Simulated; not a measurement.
# N8Be4Si4, a composed functional: a self-consistent calculation at fixed positions

Program: an electronic-structure code (development build), plane waves with its own PAW datasets. The cell is strained, with displaced atoms. It was generated, and needn't be a real material.

## Input

Lengths are in Å, energies in eV and positions fractional. Keys for the starting density, mixing and convergence are left out.

```yaml
crystal:
  lattice:
    - [5.00881, -0.02978, -0.035421]
    - [-0.034388, 5.848132, -0.024832]
    - [-0.033264, -0.020195, 4.68918]
  atoms:
    - { symbol: "N", position: [0.096928, 0.134602, 0.348501] }
    - { symbol: "N", position: [0.906718, 0.866798, 0.88945] }
    - { symbol: "N", position: [0.418981, 0.614114, 0.872495] }
    - { symbol: "N", position: [0.585875, 0.388348, 0.385594] }
    - { symbol: Be, position: [0.087652, 0.614713, 0.000255] }
    - { symbol: Be, position: [0.918357, 0.344222, 0.488201] }
    - { symbol: Be, position: [0.387276, 0.107183, 0.52676] }
    - { symbol: Be, position: [0.586405, 0.883502, 0.989991] }
    - { symbol: "N", position: [0.07493, 0.620877, 0.371296] }
    - { symbol: "N", position: [0.901472, 0.402384, 0.860153] }
    - { symbol: "N", position: [0.435518, 0.111266, 0.884554] }
    - { symbol: "N", position: [0.600513, 0.89087, 0.383076] }
    - { symbol: Si, position: [0.070485, 0.134938, 0.003299] }
    - { symbol: Si, position: [0.897773, 0.871765, 0.495766] }
    - { symbol: Si, position: [0.421293, 0.616009, 0.493511] }
    - { symbol: Si, position: [0.610407, 0.379242, 0.990953] }
kpoints:
  mp_grid: { grid: [4, 3, 4], shift: [0.5, 0.5, 0.0] }
magnetization:
  spin_polarized: false
scf:
  occupations: { method: fermi_dirac, width: 0.0461 }
  lower_state_search: "off"
hamiltonian:
  pseudopotentials: { kind: paw }
  xc: { exchange: r2scan, correlation: pbesol }
basis:
  ecutwfc: 500
```

## Result

- Free energy: -6048.2289 eV per cell, -378.0143 eV per atom (its zero depends on the PAW datasets)
- Energy extrapolated to zero smearing: -6048.2289 eV per cell
- Valence electrons: 64
- k-points at the start of the run: 24
- Spin: not polarised

Electrons near each atom are the smooth valence density's integral over a sphere (radii in Å: N 1.02, Be 1.31, Si 1.40). The spheres may overlap, only waves up to 11 Å⁻¹ are summed, and the values aren't ionic charges.

| Atom | Electrons |
|---|---|
| N 1 | 5.40 |
| N 2 | 5.23 |
| N 3 | 5.29 |
| N 4 | 5.31 |
| Be 5 | 3.48 |
| Be 6 | 3.39 |
| Be 7 | 3.26 |
| Be 8 | 3.59 |
| N 9 | 5.22 |
| N 10 | 5.39 |
| N 11 | 5.25 |
| N 12 | 5.36 |
| Si 13 | 5.12 |
| Si 14 | 5.37 |
| Si 15 | 5.32 |
| Si 16 | 5.60 |

Long-wave Fourier components of the smooth valence density, as the integral over the cell of the density times exp(-iG·r), in electrons:

| h k l | d, Å | Re | Im |
|---|---|---|---|
| 0 1 0 | 5.848 | -0.94 | 0.27 |
| 1 0 0 | 5.008 | -0.29 | 2.09 |
| 0 0 1 | 4.689 | 0.39 | -0.27 |
| 1 -1 0 | 3.826 | 1.51 | -0.48 |
| 1 1 0 | 3.782 | 0.10 | 0.40 |
| 0 1 -1 | 3.674 | 1.15 | -0.36 |
| 0 1 1 | 3.643 | -0.19 | -2.29 |
| 1 0 -1 | 3.447 | 1.24 | 1.48 |
| 1 0 1 | 3.399 | -0.70 | -1.31 |
| 1 -1 -1 | 2.972 | -0.69 | 0.16 |
| 1 1 -1 | 2.967 | 0.32 | -0.53 |
| 1 -1 1 | 2.957 | 0.17 | -2.47 |
| 0 2 0 | 2.924 | 3.08 | -0.19 |
| 1 1 1 | 2.920 | 0.07 | -0.14 |

This state isn't known to be the ground state.
